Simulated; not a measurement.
# Be5P, a composed functional: a self-consistent calculation at fixed positions

Program: an electronic-structure code (development build), plane waves with its own PAW datasets. The cell is a known structure type with other elements put in, then strained and with its atoms displaced. It was generated, and needn't be a real material.

## Input

Lengths are in Å, energies in eV and positions fractional. Keys for the starting density, mixing and convergence are left out.

```yaml
crystal:
  lattice:
    - [-0.025632, 3.01548, 3.078032]
    - [2.987242, 0.002881, 3.049519]
    - [3.040946, 3.040671, -0.050823]
  atoms:
    - { symbol: Be, position: [0.639783, 0.613584, 0.610543] }
    - { symbol: Be, position: [0.191882, 0.667675, 0.620165] }
    - { symbol: Be, position: [0.519072, 0.527982, 0.201088] }
    - { symbol: Be, position: [0.541257, 0.239001, 0.65253] }
    - { symbol: P, position: [0.029501, 0.008124, 0.992083] }
    - { symbol: Be, position: [0.119131, 0.326353, 0.245994] }
kpoints:
  mp_grid: { grid: [5, 5, 5], shift: [0.5, 0.5, 0.5] }
magnetization:
  spin_polarized: false
scf:
  occupations: { method: gaussian, width: 0.0125 }
  lower_state_search: "off"
hamiltonian:
  pseudopotentials: { kind: paw }
  xc: { exchange: rpw86, correlation: pbe }
basis:
  ecutwfc: 420
```

## Result

- Free energy: -1236.8335 eV per cell, -206.1389 eV per atom (its zero depends on the PAW datasets)
- Energy extrapolated to zero smearing: -1236.8334 eV per cell
- Valence electrons: 15
- k-points at the start of the run: 63
- Spin: not polarised

Electrons near each atom are the smooth valence density's integral over a sphere (radii in Å: Be 1.31, P 1.39). The spheres may overlap, only waves up to 11 Å⁻¹ are summed, and the values aren't ionic charges.

| Atom | Electrons |
|---|---|
| Be 1 | 2.47 |
| Be 2 | 2.70 |
| Be 3 | 2.57 |
| Be 4 | 2.71 |
| P 5 | 4.65 |
| Be 6 | 2.08 |

Long-wave Fourier components of the smooth valence density, as its integral over the cell times exp(-iG·r), in electrons:

| h k l | d, Å | Re | Im |
|---|---|---|---|
| 0 0 1 | 3.568 | 0.70 | 0.32 |
| 1 0 0 | 3.529 | 0.87 | -0.91 |
| 1 1 1 | 3.491 | 0.82 | -0.31 |
| 0 1 0 | 3.486 | -0.11 | -0.30 |
| 1 1 0 | 3.088 | 2.59 | -0.26 |
| 1 0 1 | 3.026 | 1.91 | -0.71 |
| 0 1 1 | 3.026 | 1.78 | 0.02 |
| 1 0 -1 | 2.190 | 0.84 | 0.06 |
| 0 1 -1 | 2.169 | 0.96 | -0.09 |
| 2 1 1 | 2.154 | 0.57 | 0.22 |
| 1 1 2 | 2.150 | 0.66 | -0.26 |
| 1 2 1 | 2.134 | 0.65 | -0.03 |
| 1 -1 0 | 2.130 | 0.75 | -0.04 |
| 1 1 -1 | 1.874 | -0.04 | -0.09 |

This state isn't known to be the ground state.
